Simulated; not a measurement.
# Nb6Rh2, a composed functional +U: a self-consistent calculation at fixed positions

Program: an electronic-structure code (development build), plane waves with its own PAW datasets. The cell is disordered. It was generated, and needn't be a real material.

## Input

Lengths are in Å, energies in eV and positions fractional. Keys for the starting density, mixing and convergence are left out.

```yaml
crystal:
  lattice:
    - [5.023483, 0.351727, -0.993082]
    - [-0.545379, 5.778846, -0.374074]
    - [-0.804729, -0.070533, 4.886359]
  atoms:
    - { symbol: Nb, position: [0.409818, 0.254223, 0.010358] }
    - { symbol: Nb, position: [0.26404, 0.727962, 0.097077] }
    - { symbol: Nb, position: [0.783366, 0.227998, 0.544852] }
    - { symbol: Nb, position: [0.945796, 0.115976, 0.095711] }
    - { symbol: Nb, position: [0.827232, 0.708801, 0.332911] }
    - { symbol: Nb, position: [0.264359, 0.434199, 0.494115] }
    - { symbol: Rh, position: [0.744652, 0.617686, 0.796224] }
    - { symbol: Rh, position: [0.355925, 0.892635, 0.669807] }
kpoints:
  mp_grid: { grid: [4, 3, 4], shift: [0.5, 0.5, 0.0] }
magnetization:
  spin_polarized: false
scf:
  occupations: { method: fermi_dirac }
  lower_state_search: "off"
hamiltonian:
  pseudopotentials: { kind: paw }
  xc: { exchange: { pbe: 0.44, b88: 0.56 }, correlation: pbe }
  hubbard:
    projectors: all-electron-ortho-atomic
    sites: [{ species: Rh, l: d, u_eff: 2.58 }]
basis:
  ecutwfc: 420
```

## Result

- Free energy: -40181.8342 eV per cell, -5022.7293 eV per atom (its zero depends on the PAW datasets)
- Energy extrapolated to zero smearing: -40181.6883 eV per cell
- Valence electrons: 112
- k-points at the start of the run: 24
- Spin: not polarised

Electrons near each atom are the smooth valence density's integral over a sphere (radii in Å: Nb 1.40, Rh 1.40). The spheres may overlap, only waves up to 11 Å⁻¹ are summed, and the values aren't ionic charges.

| Atom | Electrons |
|---|---|
| Nb 1 | 11.63 |
| Nb 2 | 11.57 |
| Nb 3 | 11.58 |
| Nb 4 | 11.64 |
| Nb 5 | 11.55 |
| Nb 6 | 11.77 |
| Rh 7 | 16.71 |
| Rh 8 | 16.53 |

Eigenvalues of the Hubbard occupation matrices (for one spin):

- Rh 7 4d: 0.80 0.82 0.84 0.85 0.87
- Rh 8 4d: 0.81 0.82 0.84 0.85 0.87

Long-wave Fourier components of the smooth valence density, as its integral over the cell times exp(-iG·r), in electrons:

| h k l | d, Å | Re | Im |
|---|---|---|---|
| 0 1 0 | 5.802 | -4.25 | 7.49 |
| 1 0 0 | 4.803 | -3.24 | -0.36 |
| 0 0 1 | 4.626 | -0.97 | 7.70 |
| 1 0 -1 | 4.139 | 2.67 | 10.2 |
| 1 -1 0 | 3.766 | -0.57 | -5.05 |
| 0 1 -1 | 3.749 | 9.09 | 0.46 |
| 1 1 0 | 3.637 | 1.26 | -8.36 |
| 0 1 1 | 3.498 | -0.83 | -0.87 |
| 1 1 -1 | 3.423 | -15.2 | 6.76 |
| 1 -1 -1 | 3.319 | -0.30 | 0.16 |
| 0 2 0 | 2.901 | -16.4 | -8.31 |
| 1 0 1 | 2.866 | -2.65 | -13.4 |
| 1 -1 1 | 2.638 | 15.7 | -11.0 |
| 0 2 -1 | 2.540 | -1.42 | -21.8 |

This state isn't known to be the ground state.
